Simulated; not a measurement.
# PbNCa3, a composed functional: a self-consistent calculation at fixed positions

Program: an electronic-structure code (development build), plane waves with its own PAW datasets. The cell matches entry 1527233 of the Crystallography Open Database, at 0.975 times its volume per atom.

## Input

Lengths are in Å, energies in eV and positions fractional. Keys for the starting density, mixing and convergence are left out.

```yaml
crystal:
  lattice:
    - [4.913317, 0.0, 0.0]
    - [0.0, 4.913317, 0.0]
    - [0.0, 0.0, 4.913317]
  atoms:
    - { symbol: Pb, position: [0.5, 0.5, 0.5] }
    - { symbol: "N", position: [0.0, 0.0, 0.0] }
    - { symbol: Ca, position: [0.0, 0.5, 0.5] }
    - { symbol: Ca, position: [0.5, 0.0, 0.5] }
    - { symbol: Ca, position: [0.5, 0.5, 0.0] }
kpoints:
  mp_grid: { grid: [4, 4, 4], shift: [0.5, 0.5, 0.5] }
magnetization:
  spin_polarized: false
scf:
  occupations: { method: fermi_dirac }
  lower_state_search: "off"
hamiltonian:
  pseudopotentials: { kind: paw }
  xc: { exchange: pbe, correlation: pbe }
basis:
  ecutwfc: 420
```

## Result

- Free energy: -17731.0618 eV per cell, -3546.2124 eV per atom (its zero depends on the PAW datasets)
- Energy extrapolated to zero smearing: -17731.0028 eV per cell
- Valence electrons: 49
- k-points at the start of the run: 4
- Spin: not polarised

Electrons near each atom are the smooth valence density's integral over a sphere (radii in Å: Pb 1.40, N 1.02, Ca 1.40). The spheres may overlap, only waves up to 11 Å⁻¹ are summed, and the values aren't ionic charges.

| Atom | Electrons |
|---|---|
| Pb 1 | 13.07 |
| N 2 | 4.26 |
| Ca 3 | 8.90 |
| Ca 4 | 8.90 |
| Ca 5 | 8.90 |

Long-wave Fourier components of the smooth valence density, as its integral over the cell times exp(-iG·r), in electrons:

| h k l | d, Å | Re | Im |
|---|---|---|---|
| 0 0 1 | 4.913 | -14.2 | 0.00 |
| 0 1 0 | 4.913 | -14.2 | 0.00 |
| 1 0 0 | 4.913 | -14.2 | 0.00 |
| 0 1 1 | 3.474 | 6.38 | 0.00 |
| 0 1 -1 | 3.474 | 6.38 | 0.00 |
| 1 0 1 | 3.474 | 6.38 | 0.00 |
| 1 0 -1 | 3.474 | 6.38 | 0.00 |
| 1 1 0 | 3.474 | 6.38 | 0.00 |
| 1 -1 0 | 3.474 | 6.38 | 0.00 |
| 1 1 1 | 2.837 | 12.3 | 0.00 |
| 1 1 -1 | 2.837 | 12.3 | 0.00 |
| 1 -1 1 | 2.837 | 12.3 | 0.00 |
| 1 -1 -1 | 2.837 | 12.3 | 0.00 |
| 0 0 2 | 2.457 | 22.4 | 0.00 |

This state isn't known to be the ground state.
